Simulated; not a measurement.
# Cu2Ru4S8Rh, PBE: a self-consistent calculation at fixed positions

Program: an electronic-structure code (development build), plane waves with its own PAW datasets. The cell is a crystal's, with a point defect. It was generated, and needn't be a real material.

## Input

Lengths are in Å, energies in eV and positions fractional. Keys for the starting density, mixing and convergence are left out.

```yaml
crystal:
  lattice:
    - [0.344168, 5.105073, 5.221574]
    - [5.38401, 0.237459, 5.328283]
    - [5.500997, 5.328768, 0.120472]
  atoms:
    - { symbol: Cu, position: [0.006478, 0.991934, 0.010846] }
    - { symbol: Cu, position: [0.24803, 0.257084, 0.24683] }
    - { symbol: Ru, position: [0.628331, 0.624471, 0.630252] }
    - { symbol: Ru, position: [0.133264, 0.619423, 0.634452] }
    - { symbol: Ru, position: [0.604122, 0.653761, 0.128254] }
    - { symbol: Ru, position: [0.620047, 0.137298, 0.628609] }
    - { symbol: S, position: [0.392064, 0.40552, 0.365108] }
    - { symbol: S, position: [0.390809, 0.872661, 0.880576] }
    - { symbol: S, position: [0.369604, 0.367639, 0.853544] }
    - { symbol: S, position: [0.888072, 0.397315, 0.860542] }
    - { symbol: S, position: [0.850371, 0.37456, 0.378468] }
    - { symbol: S, position: [0.86137, 0.864087, 0.872783] }
    - { symbol: S, position: [0.391058, 0.833003, 0.393585] }
    - { symbol: S, position: [0.866244, 0.84815, 0.410137] }
    - { symbol: Rh, position: [0.122743, 0.033242, 0.202689] }
kpoints:
  mp_grid: { grid: [3, 3, 3], shift: [0.5, 0.5, 0.0] }
magnetization:
  spin_polarized: false
scf:
  occupations: { method: fermi_dirac }
  lower_state_search: "off"
hamiltonian:
  pseudopotentials: { kind: paw }
  xc: pbe
total_charge: 2
basis:
  ecutwfc: 420
```

## Result

- Free energy: -50404.7603 eV per cell, -3360.3174 eV per atom (its zero depends on the PAW datasets)
- Energy extrapolated to zero smearing: -50404.4698 eV per cell
- Valence electrons: 165
- k-points at the start of the run: 14
- Spin: not polarised

Electrons near each atom are the smooth valence density's integral over a sphere (radii in Å: Cu 1.40, Ru 1.40, S 1.32, Rh 1.40). The spheres may overlap, only waves up to 11 Å⁻¹ are summed, and the values aren't ionic charges.

| Atom | Electrons |
|---|---|
| Cu 1 | 18.70 |
| Cu 2 | 18.39 |
| Ru 3 | 14.81 |
| Ru 4 | 15.01 |
| Ru 5 | 15.00 |
| Ru 6 | 14.89 |
| S 7 | 5.20 |
| S 8 | 5.32 |
| S 9 | 5.29 |
| S 10 | 5.18 |
| S 11 | 5.23 |
| S 12 | 5.21 |
| S 13 | 5.42 |
| S 14 | 5.35 |
| Rh 15 | 16.23 |

Long-wave Fourier components of the smooth valence density, as its integral over the cell times exp(-iG·r), in electrons:

| h k l | d, Å | Re | Im |
|---|---|---|---|
| 1 1 1 | 6.262 | -16.7 | -16.8 |
| 0 0 1 | 6.078 | 1.92 | -10.7 |
| 0 1 0 | 5.891 | 9.67 | 2.90 |
| 1 0 0 | 5.735 | 5.44 | -9.37 |
| 0 1 1 | 5.251 | 5.97 | -14.3 |
| 1 1 0 | 5.211 | 7.26 | -11.3 |
| 1 0 1 | 5.083 | -6.48 | -15.1 |
| 1 1 2 | 3.826 | 20.2 | 1.21 |
| 1 2 1 | 3.781 | 22.1 | -7.81 |
| 0 1 -1 | 3.639 | 37.6 | 13.5 |
| 2 1 1 | 3.638 | 19.4 | -0.28 |
| 1 0 -1 | 3.621 | 42.1 | 3.30 |
| 1 -1 0 | 3.500 | 40.6 | -3.30 |
| 1 2 2 | 3.277 | 16.0 | -27.5 |

This state isn't known to be the ground state.
